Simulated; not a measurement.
# BaSb2Zn, revPBE0: a self-consistent calculation at fixed positions

Program: an electronic-structure code (development build), plane waves with its own PAW datasets. The system is an isolated atom, molecule or cluster in a periodic box.

## Input

Lengths are in Å, energies in eV and positions fractional. Keys for the starting density, mixing and convergence are left out.

```yaml
crystal:
  lattice:
    - [14.118703, 0.0, 0.0]
    - [0.0, 14.501372, 0.0]
    - [0.0, 0.0, 12.198883]
  atoms:
    - { symbol: Ba, position: [0.478936044, 0.529311837, 0.412407765] }
    - { symbol: Sb, position: [0.547032775, 0.346926757, 0.587592235] }
    - { symbol: Sb, position: [0.643670234, 0.653073243, 0.566701081] }
    - { symbol: Zn, position: [0.356329766, 0.385773223, 0.570852041] }
kpoints:
  mp_grid: { grid: [1, 1, 1], shift: [0, 0, 0] }
magnetization:
  spin_polarized: false
scf:
  occupations: { method: gaussian, width: 0.0274 }
hamiltonian:
  pseudopotentials: { kind: paw }
  xc: revpbe0
basis:
  ecutwfc: 420
```

## Result

- Free energy: -22260.5338 eV per cell, -5565.1335 eV per atom (its zero depends on the PAW datasets)
- Valence electrons: 52
- k-points at the start of the run: 1
- Spin: not polarised

Electrons near each atom are the smooth valence density's integral over a sphere (radii in Å: Ba 1.40, Sb 1.40, Zn 1.40). The spheres may overlap, only waves up to 11 Å⁻¹ are summed, and the values aren't ionic charges.

| Atom | Electrons |
|---|---|
| Ba 1 | 7.32 |
| Sb 2 | 12.89 |
| Sb 3 | 12.85 |
| Zn 4 | 10.88 |

Long-wave Fourier components of the smooth valence density, as its integral over the cell times exp(-iG·r), in electrons:

| h k l | d, Å | Re | Im |
|---|---|---|---|
| 0 1 0 | 14.501 | -34.6 | -6.09 |
| 1 0 0 | 14.119 | -39.5 | 5.66 |
| 0 0 1 | 12.199 | -44.0 | 14.2 |
| 1 1 0 | 10.116 | 15.0 | 6.12 |
| 1 -1 0 | 10.116 | 38.2 | -8.26 |
| 0 1 1 | 9.335 | 34.5 | -2.35 |
| 0 1 -1 | 9.335 | 24.0 | 11.8 |
| 1 0 1 | 9.231 | 29.8 | -14.3 |
| 1 0 -1 | 9.231 | 36.6 | 4.83 |
| 1 1 1 | 7.787 | -16.0 | -5.04 |
| 1 1 -1 | 7.787 | -7.86 | -4.67 |
| 1 -1 1 | 7.787 | -25.9 | 15.3 |
| 1 -1 -1 | 7.787 | -39.5 | -2.12 |
| 0 2 0 | 7.251 | -0.63 | 8.18 |

This state isn't known to be the ground state.
